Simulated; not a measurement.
# La2In2S4Al2, r2SCAN: a self-consistent calculation at fixed positions

Program: an electronic-structure code (development build), plane waves with its own PAW datasets. The cell is disordered. It was generated, and needn't be a real material.

## Input

Lengths are in Å, energies in eV and positions fractional. Keys for the starting density, mixing and convergence are left out.

```yaml
crystal:
  lattice:
    - [5.539572, 1.191496, -0.636985]
    - [0.426056, 6.818547, -0.498359]
    - [0.192762, -0.619427, 6.406571]
  atoms:
    - { symbol: La, position: [0.027495, 0.001742, 0.247653] }
    - { symbol: La, position: [0.534829, 0.488341, 0.234448] }
    - { symbol: In, position: [0.863968, 0.043842, 0.738783] }
    - { symbol: In, position: [0.077976, 0.34667, 0.981377] }
    - { symbol: S, position: [0.099445, 0.683795, 0.850166] }
    - { symbol: S, position: [0.013583, 0.600821, 0.387665] }
    - { symbol: S, position: [0.358146, 0.390007, 0.645357] }
    - { symbol: S, position: [0.910695, 0.376987, 0.594657] }
    - { symbol: Al, position: [0.566705, 0.937525, 0.409092] }
    - { symbol: Al, position: [0.521553, 0.929155, 0.934747] }
kpoints:
  mp_grid: { grid: [4, 3, 3], shift: [0.5, 0.5, 0.5] }
magnetization:
  spin_polarized: false
scf:
  occupations: { method: fermi_dirac, width: 0.0164 }
  lower_state_search: "off"
hamiltonian:
  pseudopotentials: { kind: paw }
  xc: r2scan
basis:
  ecutwfc: 500
```

## Result

- Free energy: -28458.5574 eV per cell, -2845.8557 eV per atom (its zero depends on the PAW datasets)
- Energy extrapolated to zero smearing: -28458.5550 eV per cell
- Valence electrons: 78
- k-points at the start of the run: 18
- Spin: not polarised

Electrons near each atom are the smooth valence density's integral over a sphere (radii in Å: La 1.40, In 1.40, S 1.32, Al 1.40). The spheres may overlap, only waves up to 11 Å⁻¹ are summed, and the values aren't ionic charges.

| Atom | Electrons |
|---|---|
| La 1 | 8.24 |
| La 2 | 8.14 |
| In 3 | 11.57 |
| In 4 | 11.54 |
| S 5 | 5.32 |
| S 6 | 5.33 |
| S 7 | 5.18 |
| S 8 | 5.36 |
| Al 9 | 1.94 |
| Al 10 | 1.71 |

Long-wave Fourier components of the smooth valence density, as its integral over the cell times exp(-iG·r), in electrons:

| h k l | d, Å | Re | Im |
|---|---|---|---|
| 0 1 0 | 6.514 | -5.19 | -10.5 |
| 0 0 1 | 6.338 | 3.33 | 2.99 |
| 1 0 0 | 5.470 | 22.7 | 0.10 |
| 0 1 -1 | 4.911 | -6.33 | -8.77 |
| 1 1 0 | 4.872 | 6.88 | 5.59 |
| 1 0 -1 | 4.268 | 8.42 | -13.4 |
| 0 1 1 | 4.247 | 4.53 | 1.59 |
| 1 1 -1 | 4.203 | 4.11 | -1.22 |
| 1 0 1 | 4.025 | 1.64 | 0.97 |
| 1 -1 0 | 3.731 | 5.70 | 13.5 |
| 1 1 1 | 3.594 | -12.6 | -5.43 |
| 1 -1 1 | 3.276 | -10.5 | 1.59 |
| 0 2 0 | 3.257 | 13.2 | 5.63 |
| 1 2 0 | 3.195 | 5.71 | 6.01 |

This state isn't known to be the ground state.
